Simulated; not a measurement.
# CdO3, r2SCAN: a self-consistent calculation at fixed positions

Program: an electronic-structure code (development build), plane waves with its own PAW datasets. The system is an isolated atom, molecule or cluster in a periodic box.

## Input

Lengths are in Å, energies in eV and positions fractional. Keys for the starting density, mixing and convergence are left out.

```yaml
crystal:
  lattice:
    - [14.733013, 0.0, 0.0]
    - [0.0, 14.733013, 0.0]
    - [0.0, 0.0, 14.733013]
  atoms:
    - { symbol: Cd, position: [0.5, 0.5, 0.5] }
    - { symbol: O, position: [0.620189146, 0.5, 0.549375722] }
    - { symbol: O, position: [0.439905427, 0.604086854, 0.549375722] }
    - { symbol: O, position: [0.439905427, 0.395913146, 0.549375722] }
kpoints:
  mp_grid: { grid: [1, 1, 1], shift: [0.0, 0.0, 0.0] }
magnetization:
  spin_polarized: false
scf:
  occupations: { method: gaussian, width: 0.019 }
  lower_state_search: "off"
hamiltonian:
  pseudopotentials: { kind: paw }
  xc: r2scan
basis:
  ecutwfc: 500
```

## Result

- Free energy: -9958.0027 eV per cell, -2489.5007 eV per atom (its zero depends on the PAW datasets)
- Energy extrapolated to zero smearing: -9958.0027 eV per cell
- Valence electrons: 38
- k-points at the start of the run: 1
- Spin: not polarised

Electrons near each atom are the smooth valence density's integral over a sphere (radii in Å: Cd 1.40, O 0.95). The spheres may overlap, only waves up to 11 Å⁻¹ are summed, and the values aren't ionic charges.

| Atom | Electrons |
|---|---|
| Cd 1 | 19.21 |
| O 2 | 5.34 |
| O 3 | 5.34 |
| O 4 | 5.34 |

Long-wave Fourier components of the smooth valence density, as its integral over the cell times exp(-iG·r), in electrons:

| h k l | d, Å | Re | Im |
|---|---|---|---|
| 0 0 1 | 14.733 | -36.5 | 5.68 |
| 0 1 0 | 14.733 | -34.8 | 0.00 |
| 1 0 0 | 14.733 | -34.8 | -0.32 |
| 0 1 1 | 10.418 | 33.5 | -4.84 |
| 0 1 -1 | 10.418 | 33.5 | 4.84 |
| 1 0 1 | 10.418 | 33.6 | -4.54 |
| 1 0 -1 | 10.418 | 33.4 | 5.13 |
| 1 1 0 | 10.418 | 31.9 | -0.60 |
| 1 -1 0 | 10.418 | 31.9 | -0.60 |
| 1 1 1 | 8.506 | -30.6 | 4.63 |
| 1 1 -1 | 8.506 | -30.9 | -3.50 |
| 1 -1 1 | 8.506 | -30.6 | 4.63 |
| 1 -1 -1 | 8.506 | -30.9 | -3.50 |
| 0 0 2 | 7.367 | 32.3 | -10.3 |

This state isn't known to be the ground state.
